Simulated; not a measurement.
# BiBa2Sb2, PBEsol: a self-consistent calculation at fixed positions

Program: an electronic-structure code (development build), plane waves with its own PAW datasets. The cell is a known structure type with other elements put in, at an estimated volume, with no exact symmetry. It was generated, and needn't be a real material.

## Input

Lengths are in Å, energies in eV and positions fractional. Keys for the starting density, mixing and convergence are left out.

```yaml
crystal:
  lattice:
    - [-2.50329048, 3.9535075, 5.09352844]
    - [4.86789043, 0.02605621, -0.08751405]
    - [2.54499944, 3.85822864, -4.99930665]
  atoms:
    - { symbol: Bi, position: [0.994693, 0.019122, 0.005564] }
    - { symbol: Ba, position: [0.702185, 0.23514, 0.275747] }
    - { symbol: Ba, position: [0.285035, 0.809744, 0.715247] }
    - { symbol: Sb, position: [0.67221, 0.484988, 0.723867] }
    - { symbol: Sb, position: [0.292285, 0.505689, 0.284918] }
kpoints:
  mp_grid: { grid: [3, 4, 3], shift: [0.5, 0.0, 0.5] }
magnetization:
  spin_polarized: false
scf:
  occupations: { method: fermi_dirac }
  lower_state_search: "off"
hamiltonian:
  pseudopotentials: { kind: paw }
  xc: pbesol
basis:
  ecutwfc: 420
```

## Result

- Free energy: -36787.6477 eV per cell, -7357.5295 eV per atom (its zero depends on the PAW datasets)
- Energy extrapolated to zero smearing: -36787.6190 eV per cell
- Valence electrons: 65
- k-points at the start of the run: 19
- Spin: not polarised

Electrons near each atom are the smooth valence density's integral over a sphere (radii in Å: Bi 1.40, Ba 1.40, Sb 1.40). The spheres may overlap, only waves up to 11 Å⁻¹ are summed, and the values aren't ionic charges.

| Atom | Electrons |
|---|---|
| Bi 1 | 12.77 |
| Ba 2 | 7.35 |
| Ba 3 | 7.36 |
| Sb 4 | 13.09 |
| Sb 5 | 13.08 |

Long-wave Fourier components of the smooth valence density, as its integral over the cell times exp(-iG·r), in electrons:

| h k l | d, Å | Re | Im |
|---|---|---|---|
| 1 0 0 | 6.229 | -0.74 | -0.80 |
| 0 0 1 | 6.083 | 4.88 | -0.36 |
| 1 0 -1 | 4.999 | 23.6 | 3.97 |
| 1 -1 -1 | 4.439 | -9.61 | -0.09 |
| 0 1 0 | 4.314 | -9.45 | -2.32 |
| 0 1 1 | 4.151 | 5.36 | -0.39 |
| 1 -1 0 | 4.109 | 6.63 | 0.22 |
| 1 0 1 | 3.905 | 1.93 | -0.86 |
| 2 -1 -1 | 3.244 | 23.9 | 5.17 |
| 1 -1 -2 | 3.222 | 16.6 | 2.92 |
| 1 1 0 | 3.166 | 22.6 | -0.24 |
| 2 0 0 | 3.115 | -11.2 | -2.92 |
| 0 1 -1 | 3.109 | 16.9 | -1.66 |
| 2 0 -1 | 3.093 | 3.35 | -1.31 |

This state isn't known to be the ground state.
